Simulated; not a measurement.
# O3Sn2K2, PBE with spin-orbit coupling: a self-consistent calculation at fixed positions

Program: an electronic-structure code (development build), plane waves with its own PAW datasets. The cell is strained, with displaced atoms. It was generated, and needn't be a real material.

## Input

Lengths are in Å, energies in eV and positions fractional. Keys for the starting density, mixing and convergence are left out.

```yaml
crystal:
  lattice:
    - [2.994464, 1.676863, 4.717017]
    - [-2.990981, 1.7169, 4.700306]
    - [0.036414, -3.404061, 4.712398]
  atoms:
    - { symbol: O, position: [0.997129, 0.998206, 0.499637] }
    - { symbol: O, position: [0.473501, 0.017587, 0.036651] }
    - { symbol: O, position: [0.038257, 0.529975, 0.910995] }
    - { symbol: Sn, position: [0.250483, 0.186312, 0.264758] }
    - { symbol: Sn, position: [0.824676, 0.760209, 0.732178] }
    - { symbol: K, position: [0.0407, 0.005319, 0.943488] }
    - { symbol: K, position: [0.501766, 0.516585, 0.494644] }
kpoints:
  mp_grid: { grid: [4, 4, 4], shift: [0.0, 0.0, 0.5] }
magnetization:
  noncollinear: true
  spin_orbit: true
scf:
  occupations: { method: fermi_dirac }
hamiltonian:
  pseudopotentials: { kind: paw_fr }
  xc: pbe
basis:
  ecutwfc: 420
```

## Result

- Free energy: -16826.8103 eV per cell, -2403.8300 eV per atom (its zero depends on the PAW datasets)
- Energy extrapolated to zero smearing: -16826.8102 eV per cell
- Valence electrons: 64
- k-points at the start of the run: 32
- Spin: spinor wavefunctions, with every site's spin moment under 0.01 μB

Electrons near each atom are the smooth valence density's integral over a sphere (radii in Å: O 0.95, Sn 1.40, K 1.40). The spheres may overlap, only waves up to 11 Å⁻¹ are summed, and the values aren't ionic charges.

| Atom | Electrons |
|---|---|
| O 1 | 6.03 |
| O 2 | 5.91 |
| O 3 | 5.90 |
| Sn 4 | 13.54 |
| Sn 5 | 13.85 |
| K 6 | 7.87 |
| K 7 | 7.87 |

Long-wave Fourier components of the smooth valence density, as its integral over the cell times exp(-iG·r), in electrons:

| h k l | d, Å | Re | Im |
|---|---|---|---|
| 0 1 0 | 4.865 | 10.4 | 1.82 |
| 1 0 0 | 4.830 | 9.94 | -4.97 |
| 0 0 1 | 4.800 | 1.80 | 3.84 |
| 1 1 1 | 4.710 | -23.6 | 1.49 |
| 1 0 1 | 4.195 | -12.6 | 7.13 |
| 0 1 1 | 4.144 | -12.7 | -5.64 |
| 1 1 0 | 4.133 | -10.7 | 0.72 |
| 1 -1 0 | 2.993 | 20.6 | -7.85 |
| 0 1 -1 | 2.974 | 21.4 | 3.45 |
| 1 0 -1 | 2.940 | 18.2 | -11.7 |
| 2 1 1 | 2.915 | 17.9 | -4.85 |
| 1 2 1 | 2.913 | 18.5 | 1.41 |
| 1 1 2 | 2.906 | 21.5 | 0.05 |
| 1 -1 1 | 2.556 | -13.1 | -1.70 |

This state isn't known to be the ground state.
